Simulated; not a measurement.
# NdBi2O4Cl, a composed functional +U: a self-consistent calculation at fixed positions

Program: an electronic-structure code (development build), plane waves with its own PAW datasets. The cell is a known structure type with other elements put in, at an estimated volume. It was generated, and needn't be a real material.

## Input

Lengths are in Å, energies in eV and positions fractional. Keys for the starting density, mixing and convergence are left out.

```yaml
crystal:
  lattice:
    - [3.866237, 0.0, 0.0]
    - [0.0, 3.866237, 0.0]
    - [0.0, 0.0, 9.075198]
  symmetry: { detect: false, time_reversal: true }
  atoms:
    - { symbol: Nd, position: [0.0, 0.0, 0.0] }
    - { symbol: Bi, position: [0.5, 0.5, 0.7242] }
    - { symbol: Bi, position: [0.5, 0.5, 0.2758] }
    - { symbol: O, position: [0.5, 0.0, 0.839] }
    - { symbol: O, position: [0.0, 0.5, 0.839] }
    - { symbol: O, position: [0.5, 0.0, 0.161] }
    - { symbol: O, position: [0.0, 0.5, 0.161] }
    - { symbol: Cl, position: [0.0, 0.0, 0.5] }
kpoints:
  mp_grid: { grid: [5, 5, 2], shift: [0.0, 0.0, 0.5] }
magnetization:
  spin_polarized: false
scf:
  occupations: { method: fermi_dirac }
hamiltonian:
  pseudopotentials: { kind: paw }
  xc: { exchange: r2scan, correlation: pbesol }
  hubbard:
    projectors: all-electron-ortho-atomic
    sites: [{ species: Nd, l: f, u_eff: 3.31 }]
basis:
  ecutwfc: 500
```

## Result

- Free energy: -35576.7009 eV per cell, -4447.0876 eV per atom (its zero depends on the PAW datasets)
- Energy extrapolated to zero smearing: -35576.6398 eV per cell
- Valence electrons: 75
- k-points at the start of the run: 25
- Spin: not polarised

Electrons near each atom are the smooth valence density's integral over a sphere (radii in Å: Nd 1.40, Bi 1.40, O 0.95, Cl 1.28). The spheres may overlap, only waves up to 11 Å⁻¹ are summed, and the values aren't ionic charges.

| Atom | Electrons |
|---|---|
| Nd 1 | 11.51 |
| Bi 2 | 12.74 |
| Bi 3 | 12.74 |
| O 4 | 5.79 |
| O 5 | 5.78 |
| O 6 | 5.79 |
| O 7 | 5.78 |
| Cl 8 | 6.22 |

Eigenvalues of the Hubbard occupation matrices (for one spin):

- Nd 1 4f: 0.01 0.01 0.01 0.01 0.05 0.51 0.99

Long-wave Fourier components of the smooth valence density, as its integral over the cell times exp(-iG·r), in electrons:

| h k l | d, Å | Re | Im |
|---|---|---|---|
| 0 0 1 | 9.075 | 14.0 | 0.00 |
| 0 0 2 | 4.538 | -15.0 | 0.00 |
| 0 1 0 | 3.866 | -6.14 | 0.00 |
| 1 0 0 | 3.866 | -6.15 | 0.00 |
| 0 1 1 | 3.557 | 6.64 | 0.00 |
| 0 1 -1 | 3.557 | 6.64 | 0.00 |
| 1 0 1 | 3.557 | 6.64 | 0.00 |
| 1 0 -1 | 3.557 | 6.64 | 0.00 |
| 0 0 3 | 3.025 | -7.78 | 0.00 |
| 0 1 2 | 2.943 | 24.4 | 0.00 |
| 0 1 -2 | 2.943 | 24.4 | 0.00 |
| 1 0 2 | 2.943 | 24.4 | 0.00 |
| 1 0 -2 | 2.943 | 24.4 | 0.00 |
| 1 1 0 | 2.734 | 5.85 | 0.00 |

This state isn't known to be the ground state.
